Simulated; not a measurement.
# H4As12, r2SCAN: a self-consistent calculation at fixed positions

Program: an electronic-structure code (development build), plane waves with its own PAW datasets. The cell is a known structure type with other elements put in, at an estimated volume. It was generated, and needn't be a real material.

## Input

Lengths are in Å, energies in eV and positions fractional. Keys for the starting density, mixing and convergence are left out.

```yaml
crystal:
  lattice:
    - [-3.996076, 3.996076, 3.996076]
    - [3.996076, -3.996076, 3.996076]
    - [3.996076, 3.996076, -3.996076]
  atoms:
    - { symbol: H, position: [0.5, 0.5, 0.5] }
    - { symbol: H, position: [0.0, 0.0, 0.5] }
    - { symbol: H, position: [0.5, 0.0, 0.0] }
    - { symbol: H, position: [0.0, 0.5, 0.0] }
    - { symbol: As, position: [0.4956, 0.1514, 0.3442] }
    - { symbol: As, position: [0.8072, 0.1514, 0.6558] }
    - { symbol: As, position: [0.5044, 0.8486, 0.6558] }
    - { symbol: As, position: [0.1928, 0.8486, 0.3442] }
    - { symbol: As, position: [0.3442, 0.4956, 0.1514] }
    - { symbol: As, position: [0.6558, 0.8072, 0.1514] }
    - { symbol: As, position: [0.6558, 0.5044, 0.8486] }
    - { symbol: As, position: [0.3442, 0.1928, 0.8486] }
    - { symbol: As, position: [0.1514, 0.3442, 0.4956] }
    - { symbol: As, position: [0.1514, 0.6558, 0.8072] }
    - { symbol: As, position: [0.8486, 0.6558, 0.5044] }
    - { symbol: As, position: [0.8486, 0.3442, 0.1928] }
kpoints:
  mp_grid: { grid: [3, 3, 3], shift: [0.5, 0.5, 0.5] }
magnetization:
  spin_polarized: false
scf:
  occupations: { method: gaussian, width: 0.0288 }
  lower_state_search: "off"
hamiltonian:
  pseudopotentials: { kind: paw }
  xc: r2scan
basis:
  ecutwfc: 500
```

## Result

- Free energy: -58427.0765 eV per cell, -3651.6923 eV per atom (its zero depends on the PAW datasets)
- Energy extrapolated to zero smearing: -58427.0712 eV per cell
- Valence electrons: 184
- k-points at the start of the run: 4
- Spin: not polarised

Electrons near each atom are the smooth valence density's integral over a sphere (radii in Å: H 0.66, As 1.40). The spheres may overlap, only waves up to 11 Å⁻¹ are summed, and the values aren't ionic charges.

| Atom | Electrons |
|---|---|
| H 1 | 0.50 |
| H 2 | 0.50 |
| H 3 | 0.50 |
| H 4 | 0.50 |
| As 5 | 14.02 |
| As 6 | 14.02 |
| As 7 | 14.02 |
| As 8 | 14.02 |
| As 9 | 14.02 |
| As 10 | 14.02 |
| As 11 | 14.02 |
| As 12 | 14.02 |
| As 13 | 14.02 |
| As 14 | 14.02 |
| As 15 | 14.02 |
| As 16 | 14.02 |

Long-wave Fourier components of the smooth valence density, as its integral over the cell times exp(-iG·r), in electrons:

| h k l | d, Å | Re | Im |
|---|---|---|---|
| 0 0 1 | 5.651 | -15.8 | 0.00 |
| 0 1 0 | 5.651 | -15.8 | 0.00 |
| 0 1 -1 | 5.651 | -15.8 | 0.00 |
| 1 0 0 | 5.651 | -15.8 | 0.00 |
| 1 0 -1 | 5.651 | -15.8 | 0.00 |
| 1 -1 0 | 5.651 | -15.8 | 0.00 |
| 1 -1 -1 | 3.996 | 10.8 | 0.00 |
| 1 1 -1 | 3.996 | 10.8 | 0.00 |
| 1 -1 1 | 3.996 | 10.8 | 0.00 |
| 1 0 -2 | 3.263 | -15.3 | 0.00 |
| 1 -2 0 | 3.263 | -15.3 | 0.00 |
| 1 -2 1 | 3.263 | -15.3 | 0.00 |
| 2 0 -1 | 3.263 | -15.3 | 0.00 |
| 2 -1 0 | 3.263 | -15.3 | 0.00 |

This state isn't known to be the ground state.
